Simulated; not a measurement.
# LaRbO2, r2SCAN: a self-consistent calculation at fixed positions

Program: an electronic-structure code (development build), plane waves with its own PAW datasets. The cell is a slab in vacuum. It was generated, and needn't be a real material.

## Input

Lengths are in Å, energies in eV and positions fractional. Keys for the starting density, mixing and convergence are left out.

```yaml
crystal:
  lattice:
    - [3.833091, 0.0, 0.0]
    - [0.144395, -6.764657, 0.0]
    - [0.0, 0.0, 12.900674]
  atoms:
    - { symbol: La, position: [0.290339, 0.44164, 0.119249] }
    - { symbol: Rb, position: [0.744833, 0.934248, 0.119134] }
    - { symbol: O, position: [0.762623, 0.536381, 0.220617] }
    - { symbol: O, position: [0.778052, 0.311362, 0.011532] }
kpoints:
  mp_grid: { grid: [5, 3, 1], shift: [0.5, 0.5, 0.0] }
magnetization:
  spin_polarized: false
scf:
  occupations: { method: cold, width: 0.0195 }
  lower_state_search: "off"
hamiltonian:
  pseudopotentials: { kind: paw }
  xc: r2scan
basis:
  ecutwfc: 500
```

## Result

- Free energy: -10681.1553 eV per cell, -2670.2888 eV per atom (its zero depends on the PAW datasets)
- Energy extrapolated to zero smearing: -10681.1553 eV per cell
- Valence electrons: 32
- k-points at the start of the run: 8
- Spin: not polarised

Electrons near each atom are the smooth valence density's integral over a sphere (radii in Å: La 1.40, Rb 1.40, O 0.95). The spheres may overlap, only waves up to 11 Å⁻¹ are summed, and the values aren't ionic charges.

| Atom | Electrons |
|---|---|
| La 1 | 8.22 |
| Rb 2 | 7.46 |
| O 3 | 5.57 |
| O 4 | 5.52 |

Long-wave Fourier components of the smooth valence density, as its integral over the cell times exp(-iG·r), in electrons:

| h k l | d, Å | Re | Im |
|---|---|---|---|
| 0 0 1 | 12.901 | 20.7 | -18.9 |
| 0 1 0 | 6.765 | -9.65 | -4.50 |
| 0 0 2 | 6.450 | 1.47 | -18.3 |
| 0 1 1 | 5.991 | -3.07 | 1.23 |
| 0 1 -1 | 5.991 | -5.13 | -12.4 |
| 0 1 2 | 4.668 | 2.88 | -3.66 |
| 0 1 -2 | 4.668 | 3.36 | -9.70 |
| 0 0 3 | 4.300 | -5.20 | -6.09 |
| 1 0 0 | 3.832 | -0.20 | 10.7 |
| 1 0 1 | 3.674 | 5.54 | 6.76 |
| 1 0 -1 | 3.674 | -5.74 | 5.68 |
| 0 1 3 | 3.629 | -1.02 | -9.15 |
| 0 1 -3 | 3.629 | 3.04 | -1.86 |
| 0 2 0 | 3.382 | 7.79 | 8.03 |

This state isn't known to be the ground state.
